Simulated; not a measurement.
# S7Zn2In4, a composed functional: a self-consistent calculation at fixed positions

Program: an electronic-structure code (development build), plane waves with its own PAW datasets. The cell is a crystal's, with a point defect. It was generated, and needn't be a real material.

## Input

Lengths are in Å, energies in eV and positions fractional. Keys for the starting density, mixing and convergence are left out.

```yaml
crystal:
  lattice:
    - [3.776728, -0.042065, -0.045338]
    - [-1.924793, 3.298051, 0.037336]
    - [-2.190068, 1.221534, 24.715165]
  atoms:
    - { symbol: S, position: [0.027419, 0.900489, 0.242688] }
    - { symbol: S, position: [0.740005, 0.31406, 0.121364] }
    - { symbol: Zn, position: [0.519153, 0.472438, 0.528508] }
    - { symbol: S, position: [0.037806, 0.137683, 0.743276] }
    - { symbol: S, position: [0.547842, 0.460639, 0.630537] }
    - { symbol: S, position: [0.650064, 0.44848, 0.873356] }
    - { symbol: In, position: [0.085187, 0.901362, 0.341103] }
    - { symbol: In, position: [0.169945, 0.746428, 0.681024] }
    - { symbol: S, position: [0.164689, 0.896182, 0.491567] }
    - { symbol: In, position: [0.988537, 0.083219, 0.837103] }
    - { symbol: In, position: [0.306612, 0.580148, 0.185211] }
    - { symbol: S, position: [0.526806, 0.526416, 0.363983] }
    - { symbol: Zn, position: [0.597549, 0.298728, 0.030935] }
kpoints:
  mp_grid: { grid: [6, 6, 1], shift: [0.0, 0.5, 0.5] }
magnetization:
  spin_polarized: false
scf:
  occupations: { method: gaussian, width: 0.1341 }
  lower_state_search: "off"
hamiltonian:
  pseudopotentials: { kind: paw }
  xc: { exchange: { b88: 0.65, slater: 0.35 }, correlation: lda }
total_charge: 1
basis:
  ecutwfc: 420
```

## Result

- Free energy: -35365.8963 eV per cell, -2720.4536 eV per atom (its zero depends on the PAW datasets)
- Energy extrapolated to zero smearing: -35365.8835 eV per cell
- Valence electrons: 117
- k-points at the start of the run: 18
- Spin: not polarised

Electrons near each atom are the smooth valence density's integral over a sphere (radii in Å: S 1.32, Zn 1.40, In 1.40). The spheres may overlap, only waves up to 11 Å⁻¹ are summed, and the values aren't ionic charges.

| Atom | Electrons |
|---|---|
| S 1 | 5.43 |
| S 2 | 5.40 |
| Zn 3 | 11.37 |
| S 4 | 5.48 |
| S 5 | 5.44 |
| S 6 | 5.57 |
| In 7 | 12.18 |
| In 8 | 11.58 |
| S 9 | 5.32 |
| In 10 | 11.85 |
| In 11 | 11.45 |
| S 12 | 5.99 |
| Zn 13 | 10.93 |

Long-wave Fourier components of the smooth valence density, as its integral over the cell times exp(-iG·r), in electrons:

| h k l | d, Å | Re | Im |
|---|---|---|---|
| 0 0 1 | 24.682 | -6.03 | -0.43 |
| 0 0 2 | 12.341 | -12.4 | -5.18 |
| 0 0 3 | 8.227 | -4.37 | -1.26 |
| 0 0 4 | 6.170 | -5.07 | -8.37 |
| 0 0 5 | 4.936 | -5.12 | -2.45 |
| 0 0 6 | 4.114 | 39.9 | -32.5 |
| 0 0 7 | 3.526 | -8.22 | -0.27 |
| 1 -1 -1 | 3.303 | -9.09 | 4.31 |
| 1 -1 0 | 3.283 | 15.7 | -18.9 |
| 0 1 0 | 3.272 | -8.29 | 0.03 |
| 0 1 1 | 3.266 | 8.24 | -13.4 |
| 1 -1 -2 | 3.266 | -1.17 | -31.7 |
| 1 0 0 | 3.235 | -0.41 | -8.82 |
| 1 0 -1 | 3.232 | 3.88 | 6.09 |

This state isn't known to be the ground state.
